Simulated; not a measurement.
# Gd2H4, PBEsol: a self-consistent calculation at fixed positions

Program: an electronic-structure code (development build), plane waves with its own PAW datasets. The cell is a known structure type with other elements put in, at an estimated volume. It was generated, and needn't be a real material.

## Input

Lengths are in Å, energies in eV and positions fractional. Keys for the starting density, mixing and convergence are left out.

```yaml
crystal:
  lattice:
    - [-2.04575493, 2.04575493, 2.50979215]
    - [2.04575493, -2.04575493, 2.50979215]
    - [4.09150986, 4.09150986, -5.01958429]
  symmetry: { detect: false, time_reversal: true }
  atoms:
    - { symbol: Gd, position: [0.0, 0.0, 0.0], spin: 7.0 }
    - { symbol: Gd, position: [0.0, 0.0, 0.5], spin: 7.0 }
    - { symbol: H, position: [0.75, 0.25, 0.25] }
    - { symbol: H, position: [0.75, 0.25, 0.75] }
    - { symbol: H, position: [0.25, 0.75, 0.25] }
    - { symbol: H, position: [0.25, 0.75, 0.75] }
kpoints:
  mp_grid: { grid: [6, 6, 3], shift: [0.5, 0.5, 0.0] }
magnetization:
  spin_polarized: true
scf:
  occupations: { method: fermi_dirac }
  lower_state_search: standard
hamiltonian:
  pseudopotentials: { kind: paw }
  xc: pbesol
basis:
  ecutwfc: 420
```

## Result

- Free energy: -18522.2968 eV per cell, -3087.0495 eV per atom (its zero depends on the PAW datasets)
- Energy extrapolated to zero smearing: -18522.2413 eV per cell
- Valence electrons: 40
- k-points at the start of the run: 54
- Spin: collinear
- Total spin moment of the cell: about 0.0 μB

Electrons near each atom are the smooth valence density's integral over a sphere (radii in Å: Gd 1.40, H 0.66). The spheres may overlap, only waves up to 11 Å⁻¹ are summed, and the values aren't ionic charges. The spin moments are the program's own, from other spheres that don't overlap.

| Atom | Electrons | Spin moment, μB |
|---|---|---|
| Gd 1 | 15.63 | 6.80 |
| Gd 2 | 15.63 | -6.80 |
| H 3 | 0.63 | 0.00 |
| H 4 | 0.63 | 0.00 |
| H 5 | 0.63 | 0.00 |
| H 6 | 0.63 | 0.00 |

Long-wave Fourier components of the smooth valence density, as the integral over the cell of the density times exp(-iG·r), in electrons:

| h k l | d, Å | Re | Im |
|---|---|---|---|
| 1 0 0 | 3.171 | 21.7 | 0.00 |
| 0 1 0 | 3.171 | 21.7 | 0.00 |
| 1 0 -2 | 3.171 | 21.7 | 0.00 |
| 0 1 -2 | 3.171 | 21.7 | 0.00 |
| 1 -1 0 | 2.893 | 17.3 | 0.00 |
| 0 0 2 | 2.893 | 17.3 | 0.00 |
| 1 1 -2 | 2.510 | 15.1 | 0.00 |
| 1 -1 2 | 2.046 | 15.5 | 0.00 |
| 1 -1 -2 | 2.046 | 15.5 | 0.00 |
| 1 1 0 | 1.896 | 13.7 | 0.00 |
| 2 0 -2 | 1.896 | 13.7 | 0.00 |
| 0 2 -2 | 1.896 | 13.7 | 0.00 |
| 1 1 -4 | 1.896 | 13.7 | 0.00 |
| 1 0 2 | 1.719 | 10.0 | 0.00 |

This state isn't known to be the ground state.
